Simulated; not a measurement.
# Cl6Ru2, revPBE with spin-orbit coupling: a self-consistent calculation at fixed positions

Program: an electronic-structure code (development build), plane waves with its own PAW datasets. The cell is a known structure type with other elements put in, then strained and with its atoms displaced. It was generated, and needn't be a real material.

## Input

Lengths are in Å, energies in eV and positions fractional. Keys for the starting density, mixing and convergence are left out.

```yaml
crystal:
  lattice:
    - [7.011416, 0.007509, -0.000361]
    - [-3.499205, 6.076537, 0.00263]
    - [-0.000206, 0.001615, 4.002274]
  atoms:
    - { symbol: Cl, position: [0.394991, 0.299148, 0.235004] }
    - { symbol: Cl, position: [0.091898, 0.401841, 0.752138] }
    - { symbol: Cl, position: [0.702691, 0.089577, 0.238017] }
    - { symbol: Cl, position: [0.612969, 0.692714, 0.725111] }
    - { symbol: Cl, position: [0.916305, 0.623316, 0.22569] }
    - { symbol: Cl, position: [0.311933, 0.919628, 0.722617] }
    - { symbol: Ru, position: [0.31579, 0.655457, 0.259318], spin: 2, spin_axis: [-5.0e-05, 0.0004, 1.0] }
    - { symbol: Ru, position: [0.677689, 0.34348, 0.749395], spin: -2, spin_axis: [-5.0e-05, 0.0004, 1.0] }
kpoints:
  mp_grid: { grid: [3, 3, 5], shift: [0.0, 0.0, 0.5] }
magnetization:
  noncollinear: true
  spin_orbit: true
scf:
  occupations: { method: fermi_dirac }
hamiltonian:
  pseudopotentials: { kind: paw_fr }
  xc: revpbe
basis:
  ecutwfc: 420
```

## Result

- Free energy: -18262.8283 eV per cell, -2282.8535 eV per atom (its zero depends on the PAW datasets)
- Energy extrapolated to zero smearing: -18262.7953 eV per cell
- Valence electrons: 74
- k-points at the start of the run: 45
- Spin: spinor wavefunctions
- Total spin moment of the cell: about (0.0, 0.0, -0.1) μB

Electrons near each atom are the smooth valence density's integral over a sphere (radii in Å: Cl 1.28, Ru 1.40). The spheres may overlap, only waves up to 11 Å⁻¹ are summed, and the values aren't ionic charges. The spin moments are the program's own, under a smooth weight round each atom that overlaps its neighbours', so an atom can show some of a neighbour's spin and they needn't add up to the total.

| Atom | Electrons | Spin moment (x, y, z), μB |
|---|---|---|
| Cl 1 | 6.16 | 0.00, 0.02, -0.10 |
| Cl 2 | 6.20 | -0.01, -0.01, 0.10 |
| Cl 3 | 6.15 | 0.01, 0.01, -0.11 |
| Cl 4 | 6.15 | -0.01, -0.01, 0.06 |
| Cl 5 | 6.17 | 0.01, 0.01, -0.08 |
| Cl 6 | 6.16 | 0.00, -0.02, 0.09 |
| Ru 7 | 14.37 | -0.17, -0.46, 2.72 |
| Ru 8 | 14.36 | 0.16, 0.47, -2.75 |

Long-wave Fourier components of the smooth valence density, as the integral over the cell of the density times exp(-iG·r), in electrons:

| h k l | d, Å | Re | Im |
|---|---|---|---|
| 0 1 0 | 6.080 | -18.0 | 0.28 |
| 1 0 0 | 6.080 | -14.6 | -0.07 |
| 1 -1 0 | 6.069 | -17.0 | -0.80 |
| 0 0 1 | 4.002 | -0.69 | -0.04 |
| 1 1 0 | 3.513 | 11.7 | 1.27 |
| 1 -2 0 | 3.506 | 11.9 | -0.33 |
| 2 -1 0 | 3.506 | 12.0 | 1.66 |
| 0 1 1 | 3.344 | 10.3 | -2.02 |
| 1 0 1 | 3.343 | -10.9 | 0.45 |
| 1 0 -1 | 3.342 | 13.3 | 1.74 |
| 1 -1 -1 | 3.342 | -10.8 | -0.94 |
| 0 1 -1 | 3.342 | -11.0 | -1.03 |
| 1 -1 1 | 3.340 | 11.2 | -0.89 |
| 0 2 0 | 3.040 | -8.02 | -0.75 |

This state isn't known to be the ground state.
